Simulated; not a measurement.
# NaYbSe2, a composed functional: a self-consistent calculation at fixed positions

Program: an electronic-structure code (development build), plane waves with its own PAW datasets. The cell is strained, with displaced atoms. It was generated, and needn't be a real material.

## Input

Lengths are in Å, energies in eV and positions fractional. Keys for the starting density, mixing and convergence are left out.

```yaml
crystal:
  lattice:
    - [1.991124, 3.481876, 0.005441]
    - [-2.011087, 3.493402, 0.027257]
    - [-0.030581, -2.292869, 6.94838]
  atoms:
    - { symbol: Na, position: [0.018727, 0.013102, 0.999859] }
    - { symbol: Yb, position: [0.434376, 0.543828, 0.493226] }
    - { symbol: Se, position: [0.247837, 0.239143, 0.7189] }
    - { symbol: Se, position: [0.720424, 0.794075, 0.275213] }
kpoints:
  mp_grid: { grid: [3, 3, 2], shift: [0, 0, 0] }
magnetization:
  spin_polarized: false
scf:
  occupations: { method: fermi_dirac }
hamiltonian:
  pseudopotentials: { kind: paw }
  xc:
    exchange: pbe
    correlation: pbe
    exx: [{ coeff: 0.348, omega: 1.076 }, { coeff: 0.07 }]
basis:
  ecutwfc: 420
```

## Result

The hybrid ran on the mesh above. Its free energy and density were then corrected to a 5×5×3 mesh, by adding the change that a PBE run showed between the two meshes.

- Free energy: -26225.5832 eV per cell, -6556.3958 eV per atom (its zero depends on the PAW datasets)
- Valence electrons: 65
- k-points at the start of the run: 10
- Spin: not polarised

Electrons near each atom are the smooth valence density's integral over a sphere (radii in Å: Na 1.40, Yb 1.40, Se 1.40). The spheres may overlap, only waves up to 11 Å⁻¹ are summed, and the values aren't ionic charges.

| Atom | Electrons |
|---|---|
| Na 1 | 8.26 |
| Yb 2 | 22.12 |
| Se 3 | 15.10 |
| Se 4 | 15.12 |

Long-wave Fourier components of the smooth valence density, as its integral over the cell times exp(-iG·r), in electrons:

| h k l | d, Å | Re | Im |
|---|---|---|---|
| 0 0 1 | 6.959 | -18.9 | -1.02 |
| 0 0 2 | 3.479 | 2.36 | 0.70 |
| 0 1 0 | 3.440 | -5.96 | 3.82 |
| 1 1 -1 | 3.435 | -8.57 | -3.13 |
| 1 0 0 | 3.413 | -11.2 | -8.10 |
| 1 1 0 | 3.317 | 0.79 | 1.10 |
| 1 0 -1 | 3.291 | 0.68 | 3.63 |
| 0 1 -1 | 3.287 | 0.30 | -3.15 |
| 0 1 1 | 2.914 | 42.3 | -5.99 |
| 1 1 -2 | 2.887 | 43.0 | -1.33 |
| 1 0 1 | 2.879 | 41.9 | 8.78 |
| 1 1 1 | 2.689 | -3.59 | -3.93 |
| 1 0 -2 | 2.672 | 0.39 | -5.16 |
| 0 1 -2 | 2.655 | -4.35 | 4.34 |

This state isn't known to be the ground state.
